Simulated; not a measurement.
# Ag4Ti4O8, PBE +U: a self-consistent calculation at fixed positions

Program: an electronic-structure code (development build), plane waves with its own PAW datasets. The cell is a known structure type with other elements put in, at an estimated volume. It was generated, and needn't be a real material.

## Input

Lengths are in Å, energies in eV and positions fractional. Keys for the starting density, mixing and convergence are left out.

```yaml
crystal:
  lattice:
    - [5.46979864, 0.0, 0.0]
    - [0.0, 7.02932243, 0.0]
    - [0.0, 0.0, 5.37833601]
  atoms:
    - { symbol: Ag, position: [0.4498, 0.1246, 0.4947] }
    - { symbol: Ag, position: [0.5502, 0.8754, 0.9947] }
    - { symbol: Ag, position: [0.0502, 0.6246, 0.9947] }
    - { symbol: Ag, position: [0.9498, 0.3754, 0.4947] }
    - { symbol: Ti, position: [0.0615, 0.1242, 0.996], spin: 1.0 }
    - { symbol: Ti, position: [0.9385, 0.8758, 0.496], spin: 1.0 }
    - { symbol: Ti, position: [0.4385, 0.6242, 0.496], spin: 1.0 }
    - { symbol: Ti, position: [0.5615, 0.3758, 0.996], spin: -1.0 }
    - { symbol: O, position: [0.3782, 0.1733, 0.9261] }
    - { symbol: O, position: [0.6218, 0.8267, 0.4261] }
    - { symbol: O, position: [0.1218, 0.6733, 0.4261] }
    - { symbol: O, position: [0.8782, 0.3267, 0.9261] }
    - { symbol: O, position: [0.0423, 0.0833, 0.3317] }
    - { symbol: O, position: [0.9577, 0.9167, 0.8317] }
    - { symbol: O, position: [0.4577, 0.5833, 0.8317] }
    - { symbol: O, position: [0.5423, 0.4167, 0.3317] }
kpoints:
  mp_grid: { grid: [4, 3, 4], shift: [0.0, 0.0, 0.0] }
magnetization:
  spin_polarized: true
scf:
  occupations: { method: fermi_dirac }
hamiltonian:
  pseudopotentials: { kind: paw }
  xc: pbe
  hubbard:
    projectors: all-electron-ortho-atomic
    sites: [{ species: Ti, l: d, u: 7.72, j: 0.69 }]
basis:
  ecutwfc: 420
```

## Result

- Free energy: -44883.4690 eV per cell, -2805.2168 eV per atom (its zero depends on the PAW datasets)
- Energy extrapolated to zero smearing: -44883.4541 eV per cell
- Valence electrons: 172
- k-points at the start of the run: 26
- Spin: collinear
- Total spin moment of the cell: about 3.0 μB

Electrons near each atom are the smooth valence density's integral over a sphere (radii in Å: Ag 1.40, Ti 1.40, O 0.95). The spheres may overlap, only waves up to 11 Å⁻¹ are summed, and the values aren't ionic charges. The spin moments are the program's own, from other spheres that don't overlap.

| Atom | Electrons | Spin moment, μB |
|---|---|---|
| Ag 1 | 18.02 | 0.00 |
| Ag 2 | 18.01 | 0.00 |
| Ag 3 | 18.01 | 0.00 |
| Ag 4 | 18.02 | 0.00 |
| Ti 5 | 12.71 | 0.61 |
| Ti 6 | 12.73 | 0.61 |
| Ti 7 | 12.72 | 0.60 |
| Ti 8 | 12.56 | 0.10 |
| O 9 | 5.88 | -0.01 |
| O 10 | 5.89 | -0.01 |
| O 11 | 5.88 | -0.01 |
| O 12 | 5.88 | -0.01 |
| O 13 | 5.87 | -0.01 |
| O 14 | 5.87 | -0.01 |
| O 15 | 5.86 | -0.01 |
| O 16 | 5.86 | -0.01 |

Long-wave Fourier components of the smooth valence density, as its integral over the cell times exp(-iG·r), in electrons:

| h k l | d, Å | Re | Im |
|---|---|---|---|
| 0 1 0 | 7.029 | 0.09 | 0.09 |
| 1 0 0 | 5.470 | 0.18 | -0.03 |
| 0 0 1 | 5.378 | -0.18 | -0.04 |
| 1 1 0 | 4.317 | -7.22 | -0.01 |
| 1 -1 0 | 4.317 | -7.16 | 0.11 |
| 0 1 1 | 4.271 | -1.53 | 6.51 |
| 0 1 -1 | 4.271 | 1.69 | 6.54 |
| 1 0 1 | 3.835 | 0.17 | -0.04 |
| 1 0 -1 | 3.835 | 0.08 | -0.05 |
| 0 2 0 | 3.515 | -0.76 | -0.10 |
| 1 1 1 | 3.367 | -1.44 | 0.13 |
| 1 1 -1 | 3.367 | 1.18 | 0.11 |
| 1 -1 1 | 3.367 | -1.25 | 0.32 |
| 1 -1 -1 | 3.367 | 1.18 | 0.28 |

This state isn't known to be the ground state.
